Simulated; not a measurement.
# Se2Ag3Rb, a composed functional: a self-consistent calculation at fixed positions

Program: an electronic-structure code (development build), plane waves with its own PAW datasets. The cell is a known structure type with other elements put in, then strained and with its atoms displaced. It was generated, and needn't be a real material.

## Input

Lengths are in Å, energies in eV and positions fractional. Keys for the starting density, mixing and convergence are left out.

```yaml
crystal:
  lattice:
    - [4.655221, 0.089551, -0.037437]
    - [2.177223, -7.866494, -0.127755]
    - [0.03874, -0.067186, -5.042972]
  atoms:
    - { symbol: Se, position: [0.102082, 0.761329, 0.637211] }
    - { symbol: Se, position: [0.785596, 0.286356, 0.51641] }
    - { symbol: Ag, position: [0.475918, 0.021551, 0.51095] }
    - { symbol: Rb, position: [0.045356, 0.95457, 0.08326] }
    - { symbol: Ag, position: [0.350627, 0.347628, 0.016159] }
    - { symbol: Ag, position: [0.664665, 0.658973, 0.99646] }
kpoints:
  mp_grid: { grid: [4, 3, 4], shift: [0.0, 0.5, 0.5] }
magnetization:
  spin_polarized: false
scf:
  occupations: { method: fermi_dirac }
  lower_state_search: "off"
hamiltonian:
  pseudopotentials: { kind: paw }
  xc:
    exchange: { pbe: { weight: 1.0, kappa: 1.227, mu: 0.2482 } }
    correlation: lda
basis:
  ecutwfc: 420
```

## Result

- Free energy: -37404.5799 eV per cell, -6234.0967 eV per atom (its zero depends on the PAW datasets)
- Energy extrapolated to zero smearing: -37404.5540 eV per cell
- Valence electrons: 98
- k-points at the start of the run: 24
- Spin: not polarised

Electrons near each atom are the smooth valence density's integral over a sphere (radii in Å: Se 1.40, Ag 1.40, Rb 1.40). The spheres may overlap, only waves up to 11 Å⁻¹ are summed, and the values aren't ionic charges.

| Atom | Electrons |
|---|---|
| Se 1 | 14.93 |
| Se 2 | 14.78 |
| Ag 3 | 17.87 |
| Rb 4 | 7.59 |
| Ag 5 | 17.77 |
| Ag 6 | 17.80 |

Long-wave Fourier components of the smooth valence density, as its integral over the cell times exp(-iG·r), in electrons:

| h k l | d, Å | Re | Im |
|---|---|---|---|
| 0 1 0 | 7.905 | 2.85 | 0.57 |
| 0 0 1 | 5.041 | -1.18 | 8.58 |
| 1 0 0 | 4.510 | -13.1 | 1.77 |
| 1 1 0 | 4.417 | -0.59 | 4.91 |
| 0 1 1 | 4.304 | -34.3 | 7.48 |
| 0 1 -1 | 4.198 | -15.6 | 8.65 |
| 0 2 0 | 3.952 | -16.2 | 6.85 |
| 1 -1 0 | 3.556 | 0.39 | -17.7 |
| 1 2 0 | 3.423 | 2.13 | -0.26 |
| 1 0 1 | 3.375 | -4.01 | -0.26 |
| 1 1 1 | 3.361 | -12.7 | 4.05 |
| 1 0 -1 | 3.348 | -8.46 | -9.87 |
| 1 1 -1 | 3.284 | -3.46 | -3.70 |
| 0 2 1 | 3.153 | -0.86 | -10.2 |

This state isn't known to be the ground state.
